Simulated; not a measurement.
# In2Te4Rb2, HSE06: a self-consistent calculation at fixed positions

Program: an electronic-structure code (development build), plane waves with its own PAW datasets. The cell is a known structure type with other elements put in, then strained and with its atoms displaced. It was generated, and needn't be a real material.

## Input

Lengths are in Å, energies in eV and positions fractional. Keys for the starting density, mixing and convergence are left out.

```yaml
crystal:
  lattice:
    - [-4.352138, 4.415939, 3.750791]
    - [4.414107, -4.406143, 3.810942]
    - [4.289785, 4.34379, -3.739497]
  atoms:
    - { symbol: In, position: [0.770773, 0.252048, 0.491786] }
    - { symbol: In, position: [0.233318, 0.700858, 0.456745] }
    - { symbol: Te, position: [0.701571, 0.207023, 0.856429] }
    - { symbol: Te, position: [0.173518, 0.295431, 0.502488] }
    - { symbol: Te, position: [0.298705, 0.822148, 0.181115] }
    - { symbol: Te, position: [0.779837, 0.671218, 0.491132] }
    - { symbol: Rb, position: [0.256568, 0.236992, 0.017813] }
    - { symbol: Rb, position: [0.780827, 0.761573, 0.019805] }
kpoints:
  mp_grid: { grid: [2, 2, 2], shift: [0, 0, 0] }
magnetization:
  spin_polarized: false
scf:
  occupations: { method: gaussian, width: 0.0295 }
hamiltonian:
  pseudopotentials: { kind: paw }
  xc: hse06
basis:
  ecutwfc: 420
```

## Result

The hybrid ran on the mesh above. Its free energy and density were then corrected to a 3×3×3 mesh, by adding the change that a PBE run showed between the two meshes.

- Free energy: -45685.3840 eV per cell, -5710.6730 eV per atom (its zero depends on the PAW datasets)
- Valence electrons: 108
- k-points at the start of the run: 8
- Spin: not polarised

Electrons near each atom are the smooth valence density's integral over a sphere (radii in Å: In 1.40, Te 1.40, Rb 1.40). The spheres may overlap, only waves up to 11 Å⁻¹ are summed, and the values aren't ionic charges.

| Atom | Electrons |
|---|---|
| In 1 | 11.33 |
| In 2 | 11.41 |
| Te 3 | 14.10 |
| Te 4 | 14.11 |
| Te 5 | 14.26 |
| Te 6 | 14.07 |
| Rb 7 | 7.47 |
| Rb 8 | 7.49 |

Long-wave Fourier components of the smooth valence density, as the integral over the cell of the density times exp(-iG·r), in electrons:

| h k l | d, Å | Re | Im |
|---|---|---|---|
| 1 -1 0 | 6.218 | -14.4 | 0.08 |
| 0 0 1 | 6.130 | -20.7 | -7.40 |
| 0 1 0 | 5.755 | -3.08 | -2.49 |
| 1 0 0 | 5.731 | 4.25 | 1.29 |
| 0 1 -1 | 5.716 | -5.18 | 0.38 |
| 1 0 -1 | 5.662 | 8.79 | 0.86 |
| 1 -1 1 | 4.380 | -1.85 | -3.60 |
| 1 -1 -1 | 4.351 | 1.05 | -8.70 |
| 1 1 -1 | 3.780 | 15.1 | 6.13 |
| 1 -2 0 | 3.499 | -23.6 | -1.52 |
| 1 -2 1 | 3.498 | 30.0 | 0.12 |
| 2 -1 0 | 3.483 | 22.9 | 4.06 |
| 1 0 1 | 3.473 | -29.5 | 0.63 |
| 0 1 1 | 3.471 | 34.1 | -1.94 |

This state isn't known to be the ground state.
